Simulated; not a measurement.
# OV, a composed functional: a self-consistent calculation at fixed positions

Program: an electronic-structure code (development build), plane waves with its own PAW datasets. The cell is strained, with displaced atoms. It was generated, and needn't be a real material.

## Input

Lengths are in Å, energies in eV and positions fractional. Keys for the starting density, mixing and convergence are left out.

```yaml
crystal:
  lattice:
    - [0.06423, 2.055779, 2.003632]
    - [2.246564, -0.004036, 2.071898]
    - [2.240855, 2.118336, 0.001673]
  atoms:
    - { symbol: O, position: [0.511889, 0.467075, 0.446367], spin: 0.0 }
    - { symbol: V, position: [0.034179, 0.934313, 0.001787], spin: 2.0 }
kpoints:
  mp_grid: { grid: [7, 7, 7], shift: [0, 0, 0] }
magnetization:
  spin_polarized: true
scf:
  occupations: { method: fermi_dirac }
hamiltonian:
  pseudopotentials: { kind: paw }
  xc:
    exchange: pbe
    correlation: pbe
    exx: { coeff: 0.242, omega: 0.107 }
basis:
  ecutwfc: 420
```

## Result

- Free energy: -3479.7846 eV per cell, -1739.8923 eV per atom (its zero depends on the PAW datasets)
- Energy extrapolated to zero smearing: -3479.7840 eV per cell
- Valence electrons: 19
- k-points at the start of the run: 172
- Spin: collinear
- Total spin moment of the cell: about 3.0 μB

Electrons near each atom are the smooth valence density's integral over a sphere (radii in Å: O 0.95, V 1.40). The spheres may overlap, only waves up to 11 Å⁻¹ are summed, and the values aren't ionic charges. The spin moments are the program's own, from other spheres that don't overlap.

| Atom | Electrons | Spin moment, μB |
|---|---|---|
| O 1 | 5.88 | 0.10 |
| V 2 | 12.77 | 2.08 |

Long-wave Fourier components of the smooth valence density, as its integral over the cell times exp(-iG·r), in electrons:

| h k l | d, Å | Re | Im |
|---|---|---|---|
| 0 1 0 | 2.467 | 2.85 | 2.13 |
| 0 0 1 | 2.457 | 3.58 | -1.39 |
| 1 1 1 | 2.454 | 3.66 | -0.43 |
| 1 0 0 | 2.360 | 3.10 | -1.22 |
| 0 1 1 | 2.210 | 9.01 | 4.36 |
| 1 0 1 | 2.088 | 9.10 | -0.52 |
| 1 1 0 | 2.035 | 8.92 | 1.58 |
| 1 1 2 | 1.539 | 5.29 | 2.10 |
| 1 2 1 | 1.523 | 4.72 | 3.40 |
| 1 -1 0 | 1.497 | 4.83 | -2.73 |
| 0 1 -1 | 1.482 | 5.14 | 1.29 |
| 1 0 -1 | 1.473 | 5.20 | -1.44 |
| 2 1 1 | 1.434 | 4.97 | 0.54 |
| 1 2 2 | 1.334 | 1.77 | 0.52 |

This state isn't known to be the ground state.
